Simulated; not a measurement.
# RhAs, PBEsol with spin-orbit coupling: a self-consistent calculation at fixed positions

Program: an electronic-structure code (development build), plane waves with its own PAW datasets. The cell is a known structure type with other elements put in, at an estimated volume. It was generated, and needn't be a real material.

## Input

Lengths are in Å, energies in eV and positions fractional. Keys for the starting density, mixing and convergence are left out.

```yaml
crystal:
  lattice:
    - [0.0, 2.761574, 2.761574]
    - [2.761574, 0.0, 2.761574]
    - [2.761574, 2.761574, 0.0]
  atoms:
    - { symbol: Rh, position: [0.0, 0.0, 0.0] }
    - { symbol: As, position: [0.25, 0.25, 0.25] }
kpoints:
  mp_grid: { grid: [6, 6, 6], shift: [0.0, 0.0, 0.0] }
magnetization:
  noncollinear: true
  spin_orbit: true
scf:
  occupations: { method: fermi_dirac }
hamiltonian:
  pseudopotentials: { kind: paw_fr }
  xc: pbesol
basis:
  ecutwfc: 420
```

## Result

- Free energy: -11153.8300 eV per cell, -5576.9150 eV per atom (its zero depends on the PAW datasets)
- Energy extrapolated to zero smearing: -11153.8102 eV per cell
- Valence electrons: 32
- k-points at the start of the run: 16
- Spin: spinor wavefunctions, with every site's spin moment under 0.01 μB

Electrons near each atom are the smooth valence density's integral over a sphere (radii in Å: Rh 1.40, As 1.40). The spheres may overlap, only waves up to 11 Å⁻¹ are summed, and the values aren't ionic charges.

| Atom | Electrons |
|---|---|
| Rh 1 | 16.38 |
| As 2 | 14.34 |

Long-wave Fourier components of the smooth valence density, as the integral over the cell of the density times exp(-iG·r), in electrons:

| h k l | d, Å | Re | Im |
|---|---|---|---|
| 0 0 1 | 3.189 | 11.2 | -10.4 |
| 0 1 0 | 3.189 | 11.2 | -10.4 |
| 1 0 0 | 3.189 | 11.2 | -10.4 |
| 1 1 1 | 3.189 | 11.2 | 10.4 |
| 0 1 1 | 2.762 | 0.47 | 0.00 |
| 1 0 1 | 2.762 | 0.47 | 0.00 |
| 1 1 0 | 2.762 | 0.47 | 0.00 |
| 1 2 1 | 1.953 | 13.4 | 0.00 |
| 2 1 1 | 1.953 | 13.4 | 0.00 |
| 0 1 -1 | 1.953 | 13.4 | 0.00 |
| 1 0 -1 | 1.953 | 13.4 | 0.00 |
| 1 1 2 | 1.953 | 13.4 | 0.00 |
| 1 -1 0 | 1.953 | 13.4 | 0.00 |
| 0 1 2 | 1.665 | 4.77 | 5.78 |

This state isn't known to be the ground state.
